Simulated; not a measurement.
# In2Co3S2, r2SCAN: a self-consistent calculation at fixed positions

Program: an electronic-structure code (development build), plane waves with its own PAW datasets. The cell matches entry 7221270 of the Crystallography Open Database, at 1.030 times its volume per atom.

## Input

Lengths are in Å, energies in eV and positions fractional. Keys for the starting density, mixing and convergence are left out.

```yaml
crystal:
  lattice:
    - [0.0, -3.06798, 4.406675]
    - [2.598662, -1.630771, -4.406675]
    - [2.948663, 1.630771, 4.406675]
  atoms:
    - { symbol: In, position: [0.0, 0.0, 0.0] }
    - { symbol: Co, position: [0.0, 0.5, 0.5] }
    - { symbol: Co, position: [0.5, 0.0, 0.5] }
    - { symbol: Co, position: [0.0, 0.0, 0.5] }
    - { symbol: S, position: [0.721, 0.279, 0.837] }
    - { symbol: S, position: [0.279, 0.721, 0.163] }
    - { symbol: In, position: [0.5, 0.5, 0.5] }
kpoints:
  mp_grid: { grid: [4, 4, 4], shift: [0.0, 0.0, 0.5] }
magnetization:
  spin_polarized: false
scf:
  occupations: { method: fermi_dirac, width: 0.02 }
  lower_state_search: "off"
hamiltonian:
  pseudopotentials: { kind: paw }
  xc: r2scan
basis:
  ecutwfc: 500
```

## Result

- Free energy: -28431.8578 eV per cell, -4061.6940 eV per atom (its zero depends on the PAW datasets)
- Energy extrapolated to zero smearing: -28431.8516 eV per cell
- Valence electrons: 89
- k-points at the start of the run: 10
- Spin: not polarised

Electrons near each atom are the smooth valence density's integral over a sphere (radii in Å: In 1.40, Co 1.39, S 1.32). The spheres may overlap, only waves up to 11 Å⁻¹ are summed, and the values aren't ionic charges.

| Atom | Electrons |
|---|---|
| In 1 | 11.40 |
| Co 2 | 17.06 |
| Co 3 | 17.06 |
| Co 4 | 17.06 |
| S 5 | 5.55 |
| S 6 | 5.55 |
| In 7 | 11.53 |

Long-wave Fourier components of the smooth valence density, as its integral over the cell times exp(-iG·r), in electrons:

| h k l | d, Å | Re | Im |
|---|---|---|---|
| 0 0 1 | 4.600 | -40.1 | 0.00 |
| 1 -1 1 | 4.407 | 13.2 | 0.00 |
| 0 1 0 | 4.407 | 13.2 | 0.00 |
| 1 0 0 | 4.407 | 13.2 | 0.00 |
| 0 1 -1 | 3.856 | -2.66 | 0.00 |
| 1 -1 0 | 3.856 | -2.66 | 0.00 |
| 1 0 1 | 3.856 | -2.66 | 0.00 |
| 0 1 1 | 2.771 | 5.22 | 0.00 |
| 1 -1 2 | 2.771 | 5.22 | 0.00 |
| 1 0 -1 | 2.771 | 5.22 | 0.00 |
| 1 -2 1 | 2.685 | 5.85 | 0.00 |
| 1 1 0 | 2.685 | 5.85 | 0.00 |
| 2 -1 1 | 2.685 | 5.85 | 0.00 |
| 1 -1 -1 | 2.373 | 8.35 | 0.00 |

This state isn't known to be the ground state.
